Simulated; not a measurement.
# Ba4Te4Se4Ge2, PBE: a self-consistent calculation at fixed positions

Program: an electronic-structure code (development build), plane waves with its own PAW datasets. The cell is a slab in vacuum. It was generated, and needn't be a real material.

## Input

Lengths are in Å, energies in eV and positions fractional. Keys for the starting density, mixing and convergence are left out.

```yaml
crystal:
  lattice:
    - [7.451846, 0.0, 0.0]
    - [0.630697, 10.063767, 0.0]
    - [0.0, 0.0, 18.184322]
  atoms:
    - { symbol: Ba, position: [0.238936, 0.109816, 0.057615] }
    - { symbol: Ba, position: [0.741845, 0.189445, 0.309901] }
    - { symbol: Te, position: [0.266884, 0.473623, 0.081017] }
    - { symbol: Te, position: [0.742832, 0.828193, 0.292298] }
    - { symbol: Se, position: [0.466805, 0.463959, 0.281064] }
    - { symbol: Se, position: [0.976995, 0.825681, 0.090667] }
    - { symbol: Se, position: [0.506419, 0.832125, 0.088669] }
    - { symbol: Se, position: [0.993777, 0.470119, 0.283542] }
    - { symbol: Ge, position: [0.261065, 0.742266, 0.024644] }
    - { symbol: Ge, position: [0.744405, 0.555105, 0.335011] }
    - { symbol: Ba, position: [0.211736, 0.745762, 0.236758] }
    - { symbol: Ba, position: [0.74752, 0.554649, 0.121723] }
    - { symbol: Te, position: [0.246141, 0.093948, 0.264839] }
    - { symbol: Te, position: [0.773737, 0.204386, 0.113484] }
kpoints:
  mp_grid: { grid: [3, 2, 1], shift: [0.0, 0.0, 0.0] }
magnetization:
  spin_polarized: false
scf:
  occupations: { method: fermi_dirac }
  lower_state_search: "off"
hamiltonian:
  pseudopotentials: { kind: paw }
  xc: pbe
basis:
  ecutwfc: 420
```

## Result

- Free energy: -82195.5678 eV per cell, -5871.1120 eV per atom (its zero depends on the PAW datasets)
- Energy extrapolated to zero smearing: -82195.3534 eV per cell
- Valence electrons: 196
- k-points at the start of the run: 4
- Spin: not polarised

Electrons near each atom are the smooth valence density's integral over a sphere (radii in Å: Ba 1.40, Te 1.40, Se 1.40, Ge 1.40). The spheres may overlap, only waves up to 11 Å⁻¹ are summed, and the values aren't ionic charges.

| Atom | Electrons |
|---|---|
| Ba 1 | 7.28 |
| Ba 2 | 7.29 |
| Te 3 | 14.01 |
| Te 4 | 14.01 |
| Se 5 | 14.88 |
| Se 6 | 14.92 |
| Se 7 | 14.97 |
| Se 8 | 15.07 |
| Ge 9 | 12.73 |
| Ge 10 | 12.91 |
| Ba 11 | 7.31 |
| Ba 12 | 7.31 |
| Te 13 | 14.00 |
| Te 14 | 14.03 |

Long-wave Fourier components of the smooth valence density, as its integral over the cell times exp(-iG·r), in electrons:

| h k l | d, Å | Re | Im |
|---|---|---|---|
| 0 0 1 | 18.184 | 60.3 | -139 |
| 0 1 0 | 10.064 | -18.2 | 24.7 |
| 0 0 2 | 9.092 | -34.5 | -35.3 |
| 0 1 1 | 8.805 | 19.5 | 37.5 |
| 0 1 -1 | 8.805 | 1.43 | 1.67 |
| 1 0 0 | 7.437 | 1.06 | 0.37 |
| 1 0 1 | 6.884 | 12.1 | -27.0 |
| 1 0 -1 | 6.884 | -12.0 | -23.4 |
| 0 1 2 | 6.747 | 26.4 | -0.84 |
| 0 1 -2 | 6.747 | 4.86 | 30.5 |
| 1 1 0 | 6.168 | 4.81 | -5.58 |
| 0 0 3 | 6.061 | 46.8 | -15.3 |
| 1 1 1 | 5.841 | 12.0 | 13.2 |
| 1 1 -1 | 5.841 | 25.3 | 3.53 |

This state isn't known to be the ground state.
